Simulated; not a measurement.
# Ga2H2Sn2Cs2, a composed functional: a self-consistent calculation at fixed positions

Program: an electronic-structure code (development build), plane waves with its own PAW datasets. The cell is disordered. It was generated, and needn't be a real material.

## Input

Lengths are in Å, energies in eV and positions fractional. Keys for the starting density, mixing and convergence are left out.

```yaml
crystal:
  lattice:
    - [5.592114, -0.142326, -0.490513]
    - [0.860023, 6.348818, -0.86805]
    - [-0.634977, -0.034767, 6.711804]
  atoms:
    - { symbol: Ga, position: [0.28812, 0.978109, 0.677338] }
    - { symbol: Ga, position: [0.435935, 0.376489, 0.809867] }
    - { symbol: H, position: [0.327547, 0.525599, 0.520767] }
    - { symbol: H, position: [0.354767, 0.707439, 0.84046] }
    - { symbol: Sn, position: [0.630014, 0.80057, 0.118491] }
    - { symbol: Sn, position: [0.190487, 0.768511, 0.279885] }
    - { symbol: Cs, position: [0.010763, 0.255472, 0.079404] }
    - { symbol: Cs, position: [0.816145, 0.653591, 0.618358] }
kpoints:
  mp_grid: { grid: [4, 3, 3], shift: [0.0, 0.0, 0.0] }
magnetization:
  spin_polarized: false
scf:
  occupations: { method: fermi_dirac }
  lower_state_search: "off"
hamiltonian:
  pseudopotentials: { kind: paw }
  xc:
    exchange: { pbe: { weight: 1.0, kappa: 0.499, mu: 0.151 } }
    correlation: lda
total_charge: -1
basis:
  ecutwfc: 420
```

## Result

- Free energy: -30945.0950 eV per cell, -3868.1369 eV per atom (its zero depends on the PAW datasets)
- Energy extrapolated to zero smearing: -30945.0214 eV per cell
- Valence electrons: 75
- k-points at the start of the run: 19
- Spin: not polarised

Electrons near each atom are the smooth valence density's integral over a sphere (radii in Å: Ga 1.40, H 0.66, Sn 1.40, Cs 1.40). The spheres may overlap, only waves up to 11 Å⁻¹ are summed, and the values aren't ionic charges.

| Atom | Electrons |
|---|---|
| Ga 1 | 11.87 |
| Ga 2 | 11.83 |
| H 3 | 0.59 |
| H 4 | 0.60 |
| Sn 5 | 12.27 |
| Sn 6 | 12.32 |
| Cs 7 | 6.74 |
| Cs 8 | 6.75 |

Long-wave Fourier components of the smooth valence density, as its integral over the cell times exp(-iG·r), in electrons:

| h k l | d, Å | Re | Im |
|---|---|---|---|
| 0 0 1 | 6.572 | 6.43 | 3.64 |
| 0 1 0 | 6.362 | 3.22 | 16.9 |
| 1 0 0 | 5.498 | -9.31 | -14.3 |
| 0 1 -1 | 4.909 | -19.9 | -2.44 |
| 1 0 -1 | 4.610 | -11.6 | 19.5 |
| 1 1 0 | 4.370 | -0.61 | -8.19 |
| 0 1 1 | 4.295 | 14.2 | -8.37 |
| 1 1 -1 | 4.082 | -2.33 | 3.00 |
| 1 -1 0 | 3.978 | 4.16 | -7.24 |
| 1 0 1 | 3.910 | 0.91 | -4.24 |
| 1 -1 -1 | 3.460 | -8.36 | 3.59 |
| 1 -1 1 | 3.349 | 23.4 | 25.1 |
| 1 1 1 | 3.314 | -4.62 | -1.18 |
| 0 0 2 | 3.286 | -17.6 | -12.6 |

This state isn't known to be the ground state.
